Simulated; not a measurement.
# AgZn2, a composed functional: a self-consistent calculation at fixed positions

Program: an electronic-structure code (development build), plane waves with its own PAW datasets. The cell is a crystal's, with a point defect. It was generated, and needn't be a real material.

## Input

Lengths are in Å, energies in eV and positions fractional. Keys for the starting density, mixing and convergence are left out.

```yaml
crystal:
  lattice:
    - [6.458377, -0.019122, -0.014156]
    - [-0.009561, 3.2919, 0.032372]
    - [-0.007078, 0.032372, 3.220793]
  atoms:
    - { symbol: Ag, position: [0.490064, 0.972236, 0.019056] }
    - { symbol: Zn, position: [0.249577, 0.505139, 0.495902] }
    - { symbol: Zn, position: [0.722688, 0.480623, 0.509586] }
kpoints:
  mp_grid: { grid: [3, 6, 6], shift: [0.0, 0.0, 0.0] }
magnetization:
  spin_polarized: false
scf:
  occupations: { method: fermi_dirac, width: 0.0279 }
  lower_state_search: "off"
hamiltonian:
  pseudopotentials: { kind: paw }
  xc: { exchange: r2scan, correlation: pbe }
basis:
  ecutwfc: 500
```

## Result

- Free energy: -14252.2169 eV per cell, -4750.7390 eV per atom (its zero depends on the PAW datasets)
- Energy extrapolated to zero smearing: -14252.2149 eV per cell
- Valence electrons: 43
- k-points at the start of the run: 56
- Spin: not polarised

Electrons near each atom are the smooth valence density's integral over a sphere (radii in Å: Ag 1.40, Zn 1.40). The spheres may overlap, only waves up to 11 Å⁻¹ are summed, and the values aren't ionic charges.

| Atom | Electrons |
|---|---|
| Ag 1 | 18.12 |
| Zn 2 | 10.95 |
| Zn 3 | 10.96 |

Long-wave Fourier components of the smooth valence density, as its integral over the cell times exp(-iG·r), in electrons:

| h k l | d, Å | Re | Im |
|---|---|---|---|
| 1 0 0 | 6.458 | -19.0 | -1.23 |
| 0 1 0 | 3.291 | -4.27 | 1.57 |
| 2 0 0 | 3.229 | -3.81 | -1.34 |
| 0 0 1 | 3.220 | -4.19 | -1.30 |
| 1 -1 0 | 2.939 | -12.2 | 1.41 |
| 1 1 0 | 2.926 | -9.32 | -2.56 |
| 1 0 -1 | 2.887 | -9.89 | -2.00 |
| 1 0 1 | 2.877 | -11.4 | 0.76 |
| 0 1 1 | 2.325 | 24.3 | 0.94 |
| 2 -1 0 | 2.312 | 24.1 | 1.35 |
| 2 1 0 | 2.298 | 23.0 | 5.92 |
| 2 0 -1 | 2.285 | 23.2 | 5.03 |
| 0 1 -1 | 2.279 | 23.4 | 3.71 |
| 2 0 1 | 2.275 | 23.7 | 2.25 |

This state isn't known to be the ground state.
